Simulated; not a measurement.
# Ba2Fe4Hg6, a composed functional: a self-consistent calculation at fixed positions

Program: an electronic-structure code (development build), plane waves with its own PAW datasets. The cell is a known structure type with other elements put in, at an estimated volume. It was generated, and needn't be a real material.

## Input

Lengths are in Å, energies in eV and positions fractional. Keys for the starting density, mixing and convergence are left out.

```yaml
crystal:
  lattice:
    - [4.621823, 5.903367, 0.0]
    - [4.621823, -5.903367, 0.0]
    - [0.0, 0.0, -5.56292]
  atoms:
    - { symbol: Ba, position: [0.6859, 0.3141, 0.75] }
    - { symbol: Ba, position: [0.3141, 0.6859, 0.25] }
    - { symbol: Fe, position: [0.8464, 0.8464, 0.0] }
    - { symbol: Fe, position: [0.1536, 0.1536, 0.5] }
    - { symbol: Fe, position: [0.1536, 0.1536, 0.0] }
    - { symbol: Fe, position: [0.8464, 0.8464, 0.5] }
    - { symbol: Hg, position: [0.5842, 0.8306, 0.75] }
    - { symbol: Hg, position: [0.4158, 0.1694, 0.25] }
    - { symbol: Hg, position: [0.8306, 0.5842, 0.25] }
    - { symbol: Hg, position: [0.1694, 0.4158, 0.75] }
    - { symbol: Hg, position: [0.1147, 0.8853, 0.75] }
    - { symbol: Hg, position: [0.8853, 0.1147, 0.25] }
kpoints:
  mp_grid: { grid: [3, 3, 3], shift: [0.5, 0.5, 0.5] }
magnetization:
  spin_polarized: false
scf:
  occupations: { method: gaussian, width: 0.0145 }
  lower_state_search: "off"
hamiltonian:
  pseudopotentials: { kind: paw }
  xc:
    exchange: { pbe: { weight: 1.0, kappa: 0.725, mu: 0.23 } }
    correlation: { pbe: { weight: 1.0, beta: 0.0625 } }
basis:
  ecutwfc: 420
```

## Result

- Free energy: -112826.1807 eV per cell, -9402.1817 eV per atom (its zero depends on the PAW datasets)
- Energy extrapolated to zero smearing: -112826.1793 eV per cell
- Valence electrons: 204
- k-points at the start of the run: 8
- Spin: not polarised

Electrons near each atom are the smooth valence density's integral over a sphere (radii in Å: Ba 1.40, Fe 1.40, Hg 1.40). The spheres may overlap, only waves up to 11 Å⁻¹ are summed, and the values aren't ionic charges.

| Atom | Electrons |
|---|---|
| Ba 1 | 7.33 |
| Ba 2 | 7.33 |
| Fe 3 | 15.95 |
| Fe 4 | 15.95 |
| Fe 5 | 15.95 |
| Fe 6 | 15.95 |
| Hg 7 | 18.75 |
| Hg 8 | 18.75 |
| Hg 9 | 18.75 |
| Hg 10 | 18.75 |
| Hg 11 | 18.92 |
| Hg 12 | 18.92 |

Long-wave Fourier components of the smooth valence density, as its integral over the cell times exp(-iG·r), in electrons:

| h k l | d, Å | Re | Im |
|---|---|---|---|
| 0 1 0 | 7.278 | 41.6 | 0.00 |
| 1 0 0 | 7.278 | 41.6 | 0.00 |
| 1 -1 0 | 5.903 | 54.3 | 0.00 |
| 1 1 0 | 4.622 | -30.8 | 0.00 |
| 0 1 1 | 4.420 | -22.2 | 0.00 |
| 0 1 -1 | 4.420 | 22.2 | 0.00 |
| 1 0 1 | 4.420 | 22.2 | 0.00 |
| 1 0 -1 | 4.420 | -22.2 | 0.00 |
| 1 -1 1 | 4.049 | -23.2 | 0.00 |
| 1 -1 -1 | 4.049 | 23.2 | 0.00 |
| 0 2 0 | 3.639 | -21.5 | 0.00 |
| 2 0 0 | 3.639 | -21.5 | 0.00 |
| 1 -2 0 | 3.621 | 31.6 | 0.00 |
| 2 -1 0 | 3.621 | 31.6 | 0.00 |

This state isn't known to be the ground state.
